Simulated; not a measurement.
# Ag2Ga2S4, r2SCAN: a self-consistent calculation at fixed positions

Program: an electronic-structure code (development build), plane waves with its own PAW datasets. The cell is a known structure type with other elements put in, then strained and with its atoms displaced. It was generated, and needn't be a real material.

## Input

Lengths are in Å, energies in eV and positions fractional. Keys for the starting density, mixing and convergence are left out.

```yaml
crystal:
  lattice:
    - [-0.145307, 5.682478, 0.097037]
    - [5.899345, -0.145307, 0.057141]
    - [2.824977, 2.680208, -5.131577]
  atoms:
    - { symbol: Ag, position: [0.99033, 0.994119, 0.991036] }
    - { symbol: Ag, position: [0.751292, 0.266896, 0.479425] }
    - { symbol: Ga, position: [0.545779, 0.492452, 0.984923] }
    - { symbol: Ga, position: [0.211728, 0.73551, 0.513196] }
    - { symbol: S, position: [0.368803, 0.367289, 0.749909] }
    - { symbol: S, position: [0.578303, 0.100034, 0.279193] }
    - { symbol: S, position: [0.851057, 0.860607, 0.738955] }
    - { symbol: S, position: [0.156817, 0.618846, 0.266911] }
kpoints:
  mp_grid: { grid: [4, 4, 4], shift: [0.5, 0.5, 0.0] }
magnetization:
  spin_polarized: false
scf:
  occupations: { method: methfessel_paxton, width: 0.1368 }
  lower_state_search: "off"
hamiltonian:
  pseudopotentials: { kind: paw }
  xc: r2scan
basis:
  ecutwfc: 500
```

## Result

- Free energy: -26415.5586 eV per cell, -3301.9448 eV per atom (its zero depends on the PAW datasets)
- Energy extrapolated to zero smearing: -26415.5586 eV per cell
- Valence electrons: 88
- k-points at the start of the run: 32
- Spin: not polarised

Electrons near each atom are the smooth valence density's integral over a sphere (radii in Å: Ag 1.40, Ga 1.40, S 1.32). The spheres may overlap, only waves up to 11 Å⁻¹ are summed, and the values aren't ionic charges.

| Atom | Electrons |
|---|---|
| Ag 1 | 18.09 |
| Ag 2 | 18.20 |
| Ga 3 | 12.02 |
| Ga 4 | 12.24 |
| S 5 | 5.37 |
| S 6 | 5.43 |
| S 7 | 5.48 |
| S 8 | 5.49 |

Long-wave Fourier components of the smooth valence density, as the integral over the cell of the density times exp(-iG·r), in electrons:

| h k l | d, Å | Re | Im |
|---|---|---|---|
| 0 0 1 | 5.206 | -1.55 | 0.81 |
| 0 1 0 | 5.175 | 2.69 | -4.57 |
| 0 1 1 | 5.083 | 4.84 | 4.59 |
| 1 0 0 | 5.057 | 6.48 | 8.24 |
| 1 0 1 | 4.911 | 3.84 | -0.43 |
| 1 -1 0 | 4.195 | -0.25 | -5.50 |
| 1 1 1 | 3.988 | -0.02 | -3.44 |
| 1 -1 -1 | 3.284 | 45.1 | -14.6 |
| 1 -1 1 | 3.249 | 45.5 | 14.3 |
| 1 1 0 | 3.226 | 42.5 | 12.0 |
| 1 1 2 | 3.108 | 44.1 | -5.04 |
| 0 1 -1 | 3.018 | 7.89 | 3.89 |
| 1 0 -1 | 3.007 | 1.08 | -1.36 |
| 0 1 2 | 2.963 | 6.75 | -4.05 |

This state isn't known to be the ground state.
